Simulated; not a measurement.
# Bi4Cl8, r2SCAN: a self-consistent calculation at fixed positions

Program: an electronic-structure code (development build), plane waves with its own PAW datasets. The cell is a known structure type with other elements put in, then strained and with its atoms displaced. It was generated, and needn't be a real material.

## Input

Lengths are in Å, energies in eV and positions fractional. Keys for the starting density, mixing and convergence are left out.

```yaml
crystal:
  lattice:
    - [9.104971, 0.026997, 0.012364]
    - [0.02301, 7.922764, -0.033603]
    - [0.006227, -0.019854, 4.652546]
  atoms:
    - { symbol: Bi, position: [0.111367, 0.282954, 0.254575] }
    - { symbol: Bi, position: [0.891297, 0.711347, 0.828387] }
    - { symbol: Bi, position: [0.592578, 0.213825, 0.747888] }
    - { symbol: Bi, position: [0.432157, 0.784426, 0.203039] }
    - { symbol: Cl, position: [0.064618, 0.847858, 0.184763] }
    - { symbol: Cl, position: [0.903626, 0.127919, 0.722736] }
    - { symbol: Cl, position: [0.557219, 0.640188, 0.748315] }
    - { symbol: Cl, position: [0.434053, 0.336026, 0.269963] }
    - { symbol: Cl, position: [0.831633, 0.520527, 0.195414] }
    - { symbol: Cl, position: [0.193858, 0.474922, 0.81983] }
    - { symbol: Cl, position: [0.352212, 0.072888, 0.760458] }
    - { symbol: Cl, position: [0.659143, 0.960936, 0.189509] }
kpoints:
  mp_grid: { grid: [2, 3, 4], shift: [0.5, 0.0, 0.5] }
magnetization:
  spin_polarized: false
scf:
  occupations: { method: fermi_dirac }
  lower_state_search: "off"
hamiltonian:
  pseudopotentials: { kind: paw }
  xc: r2scan
basis:
  ecutwfc: 500
```

## Result

- Free energy: -58319.4389 eV per cell, -4859.9532 eV per atom (its zero depends on the PAW datasets)
- Energy extrapolated to zero smearing: -58319.3238 eV per cell
- Valence electrons: 116
- k-points at the start of the run: 12
- Spin: not polarised

Electrons near each atom are the smooth valence density's integral over a sphere (radii in Å: Bi 1.40, Cl 1.28). The spheres may overlap, only waves up to 11 Å⁻¹ are summed, and the values aren't ionic charges.

| Atom | Electrons |
|---|---|
| Bi 1 | 12.53 |
| Bi 2 | 12.72 |
| Bi 3 | 12.60 |
| Bi 4 | 12.61 |
| Cl 5 | 6.21 |
| Cl 6 | 6.17 |
| Cl 7 | 6.19 |
| Cl 8 | 6.19 |
| Cl 9 | 6.28 |
| Cl 10 | 6.17 |
| Cl 11 | 6.24 |
| Cl 12 | 6.22 |

Long-wave Fourier components of the smooth valence density, as its integral over the cell times exp(-iG·r), in electrons:

| h k l | d, Å | Re | Im |
|---|---|---|---|
| 1 0 0 | 9.105 | -5.41 | 2.26 |
| 0 1 0 | 7.922 | -0.02 | -1.47 |
| 1 1 0 | 5.994 | -15.1 | 3.37 |
| 1 -1 0 | 5.959 | 0.71 | 0.78 |
| 0 0 1 | 4.652 | 14.8 | -0.24 |
| 2 0 0 | 4.552 | 18.2 | 0.99 |
| 1 0 1 | 4.147 | -11.4 | -0.27 |
| 1 0 -1 | 4.138 | 17.3 | 3.53 |
| 0 1 -1 | 4.027 | -5.63 | 10.2 |
| 0 1 1 | 3.997 | 3.27 | 11.1 |
| 0 2 0 | 3.961 | -24.4 | -2.91 |
| 2 1 0 | 3.957 | -18.3 | 4.22 |
| 2 -1 0 | 3.937 | 24.8 | -5.09 |
| 1 1 -1 | 3.684 | 13.6 | -1.51 |

This state isn't known to be the ground state.
